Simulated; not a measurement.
# Pu2O4, r2SCAN: a self-consistent calculation at fixed positions

Program: an electronic-structure code (development build), plane waves with its own PAW datasets. The cell is a known structure type with other elements put in, at an estimated volume. It was generated, and needn't be a real material.

## Input

Lengths are in Å, energies in eV and positions fractional. Keys for the starting density, mixing and convergence are left out.

```yaml
crystal:
  lattice:
    - [2.75178232, 2.75178232, 0.0]
    - [-2.75178232, 2.75178232, 0.0]
    - [0.0, 0.0, 5.50356463]
  atoms:
    - { symbol: Pu, position: [0.0, 0.0, 0.0], spin: 5.0 }
    - { symbol: Pu, position: [0.5, 0.5, 0.5], spin: 5.0 }
    - { symbol: O, position: [0.5, 0.0, 0.25] }
    - { symbol: O, position: [0.0, 0.5, 0.75] }
    - { symbol: O, position: [0.5, 0.0, 0.75] }
    - { symbol: O, position: [0.0, 0.5, 0.25] }
kpoints:
  mp_grid: { grid: [5, 5, 3], shift: [0.0, 0.0, 0.0] }
magnetization:
  spin_polarized: true
scf:
  occupations: { method: fermi_dirac }
hamiltonian:
  pseudopotentials: { kind: paw }
  xc: r2scan
basis:
  ecutwfc: 500
```

## Result

- Free energy: -32442.2040 eV per cell, -5407.0340 eV per atom (its zero depends on the PAW datasets)
- Energy extrapolated to zero smearing: -32442.1981 eV per cell
- Valence electrons: 56
- k-points at the start of the run: 38 (the crystal's symmetry wasn't imposed)
- Spin: collinear
- Total spin moment of the cell: about 8.0 μB

Electrons near each atom are the smooth valence density's integral over a sphere (radii in Å: Pu 1.40, O 0.95). The spheres may overlap, only waves up to 11 Å⁻¹ are summed, and the values aren't ionic charges. The spin moments are the program's own, from other spheres that don't overlap.

| Atom | Electrons | Spin moment, μB |
|---|---|---|
| Pu 1 | 13.10 | 3.72 |
| Pu 2 | 13.10 | 3.72 |
| O 3 | 5.72 | -0.04 |
| O 4 | 5.72 | -0.05 |
| O 5 | 5.72 | -0.04 |
| O 6 | 5.72 | -0.05 |

Long-wave Fourier components of the smooth valence density, as the integral over the cell of the density times exp(-iG·r), in electrons:

| h k l | d, Å | Re | Im |
|---|---|---|---|
| 1 0 1 | 3.178 | 15.8 | 0.00 |
| 1 0 -1 | 3.178 | 15.8 | 0.00 |
| 0 1 1 | 3.178 | 15.8 | 0.00 |
| 0 1 -1 | 3.178 | 15.8 | 0.00 |
| 1 -1 0 | 2.752 | -4.17 | 0.00 |
| 1 1 0 | 2.752 | -4.17 | 0.00 |
| 0 0 2 | 2.752 | -4.16 | 0.00 |
| 0 2 0 | 1.946 | 18.1 | 0.00 |
| 2 0 0 | 1.946 | 18.1 | 0.00 |
| 1 -1 2 | 1.946 | 18.1 | 0.00 |
| 1 -1 -2 | 1.946 | 18.1 | 0.00 |
| 1 1 2 | 1.946 | 18.1 | 0.00 |
| 1 1 -2 | 1.946 | 18.1 | 0.00 |
| 0 2 -1 | 1.835 | -0.03 | 0.00 |

This state isn't known to be the ground state. An open f shell has many self-consistent states, and a run often ends in a higher one.
